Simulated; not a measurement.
# Se4ScSn2, LDA with spin-orbit coupling: a self-consistent calculation at fixed positions

Program: an electronic-structure code (development build), plane waves with its own PAW datasets. The cell is a known structure type with other elements put in, at an estimated volume. It was generated, and needn't be a real material.

## Input

Lengths are in Å, energies in eV and positions fractional. Keys for the starting density, mixing and convergence are left out.

```yaml
crystal:
  lattice:
    - [0.0, 5.923803, 0.0]
    - [5.923803, 0.0, 0.0]
    - [2.961902, 2.961902, -5.614881]
  atoms:
    - { symbol: Se, position: [0.382, 0.361, 0.766] }
    - { symbol: Se, position: [0.639, 0.148, 0.234] }
    - { symbol: Se, position: [0.852, 0.873, 0.766] }
    - { symbol: Se, position: [0.127, 0.618, 0.234] }
    - { symbol: Sc, position: [0.25, 0.75, 0.5] }
    - { symbol: Sn, position: [0.75, 0.25, 0.5] }
    - { symbol: Sn, position: [0.0, 0.0, 0.0] }
kpoints:
  mp_grid: { grid: [4, 4, 3], shift: [0.5, 0.5, 0.5] }
magnetization:
  noncollinear: true
  spin_orbit: true
scf:
  occupations: { method: gaussian, width: 0.0507 }
hamiltonian:
  pseudopotentials: { kind: paw_fr }
  xc: lda
basis:
  ecutwfc: 420
```

## Result

- Free energy: -35388.0096 eV per cell, -5055.4299 eV per atom (its zero depends on the PAW datasets)
- Energy extrapolated to zero smearing: -35388.0082 eV per cell
- Valence electrons: 103
- k-points at the start of the run: 24
- Spin: spinor wavefunctions, with every site's spin moment under 0.01 μB

Electrons near each atom are the smooth valence density's integral over a sphere (radii in Å: Se 1.40, Sc 1.40, Sn 1.40). The spheres may overlap, only waves up to 11 Å⁻¹ are summed, and the values aren't ionic charges.

| Atom | Electrons |
|---|---|
| Se 1 | 15.15 |
| Se 2 | 15.15 |
| Se 3 | 15.15 |
| Se 4 | 15.15 |
| Sc 5 | 9.58 |
| Sn 6 | 12.51 |
| Sn 7 | 12.53 |

Long-wave Fourier components of the smooth valence density, as its integral over the cell times exp(-iG·r), in electrons:

| h k l | d, Å | Re | Im |
|---|---|---|---|
| 0 0 1 | 5.615 | -3.30 | 0.00 |
| 0 1 0 | 5.239 | 10.1 | -4.97 |
| 1 0 1 | 5.239 | 10.1 | -4.97 |
| 0 1 1 | 5.239 | 10.1 | 4.97 |
| 1 0 0 | 5.239 | 10.1 | 4.97 |
| 1 -1 0 | 4.189 | -7.99 | 0.00 |
| 1 1 1 | 4.189 | -7.99 | 0.00 |
| 1 -1 1 | 3.357 | 24.6 | 46.3 |
| 1 1 2 | 3.357 | 24.6 | -46.3 |
| 1 -1 -1 | 3.357 | 24.6 | -46.3 |
| 1 1 0 | 3.357 | 24.6 | 46.3 |
| 0 1 2 | 3.164 | 9.15 | 0.51 |
| 0 1 -1 | 3.164 | 9.15 | -0.51 |
| 1 0 2 | 3.164 | 9.15 | -0.51 |

This state isn't known to be the ground state.
